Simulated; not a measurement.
# Cr3Si6, r2SCAN: a self-consistent calculation at fixed positions

Program: an electronic-structure code (development build), plane waves with its own PAW datasets. The cell is a known structure type with other elements put in, at an estimated volume. It was generated, and needn't be a real material.

## Input

Lengths are in Å, energies in eV and positions fractional. Keys for the starting density, mixing and convergence are left out.

```yaml
crystal:
  lattice:
    - [4.69356084, 0.0, 0.0]
    - [-2.34678042, 4.06474635, 0.0]
    - [0.0, 0.0, 6.42040853]
  atoms:
    - { symbol: Cr, position: [0.5, 0.0, 0.5] }
    - { symbol: Cr, position: [0.5, 0.5, 0.83333] }
    - { symbol: Cr, position: [0.0, 0.5, 0.16667] }
    - { symbol: Si, position: [0.1599, 0.3198, 0.5] }
    - { symbol: Si, position: [0.8401, 0.1599, 0.83333] }
    - { symbol: Si, position: [0.6802, 0.8401, 0.16667] }
    - { symbol: Si, position: [0.8401, 0.6802, 0.5] }
    - { symbol: Si, position: [0.1599, 0.8401, 0.83333] }
    - { symbol: Si, position: [0.3198, 0.1599, 0.16667] }
kpoints:
  mp_grid: { grid: [5, 5, 3], shift: [0.0, 0.0, 0.5] }
magnetization:
  spin_polarized: false
scf:
  occupations: { method: fermi_dirac, width: 0.0543 }
  lower_state_search: "off"
hamiltonian:
  pseudopotentials: { kind: paw }
  xc: r2scan
basis:
  ecutwfc: 500
```

## Result

- Free energy: -13982.9723 eV per cell, -1553.6636 eV per atom (its zero depends on the PAW datasets)
- Energy extrapolated to zero smearing: -13982.9714 eV per cell
- Valence electrons: 66
- k-points at the start of the run: 10
- Spin: not polarised

Electrons near each atom are the smooth valence density's integral over a sphere (radii in Å: Cr 1.40, Si 1.40). The spheres may overlap, only waves up to 11 Å⁻¹ are summed, and the values aren't ionic charges.

| Atom | Electrons |
|---|---|
| Cr 1 | 13.56 |
| Cr 2 | 13.56 |
| Cr 3 | 13.56 |
| Si 4 | 3.56 |
| Si 5 | 3.56 |
| Si 6 | 3.56 |
| Si 7 | 3.56 |
| Si 8 | 3.56 |
| Si 9 | 3.56 |

Long-wave Fourier components of the smooth valence density, as its integral over the cell times exp(-iG·r), in electrons:

| h k l | d, Å | Re | Im |
|---|---|---|---|
| 0 1 0 | 4.065 | -8.53 | 0.00 |
| 1 0 0 | 4.065 | -8.53 | 0.00 |
| 1 -1 0 | 4.065 | -8.53 | 0.00 |
| 0 1 1 | 3.434 | -17.7 | 0.00 |
| 0 1 -1 | 3.434 | -17.7 | 0.00 |
| 1 0 1 | 3.434 | 8.83 | -15.3 |
| 1 0 -1 | 3.434 | 8.83 | 15.3 |
| 1 -1 1 | 3.434 | 8.83 | 15.3 |
| 1 -1 -1 | 3.434 | 8.83 | -15.3 |
| 0 1 2 | 2.519 | 15.4 | 0.00 |
| 0 1 -2 | 2.519 | 15.4 | 0.00 |
| 1 0 2 | 2.519 | -7.71 | -13.4 |
| 1 0 -2 | 2.519 | -7.71 | 13.4 |
| 1 -1 2 | 2.519 | -7.71 | 13.4 |

This state isn't known to be the ground state.
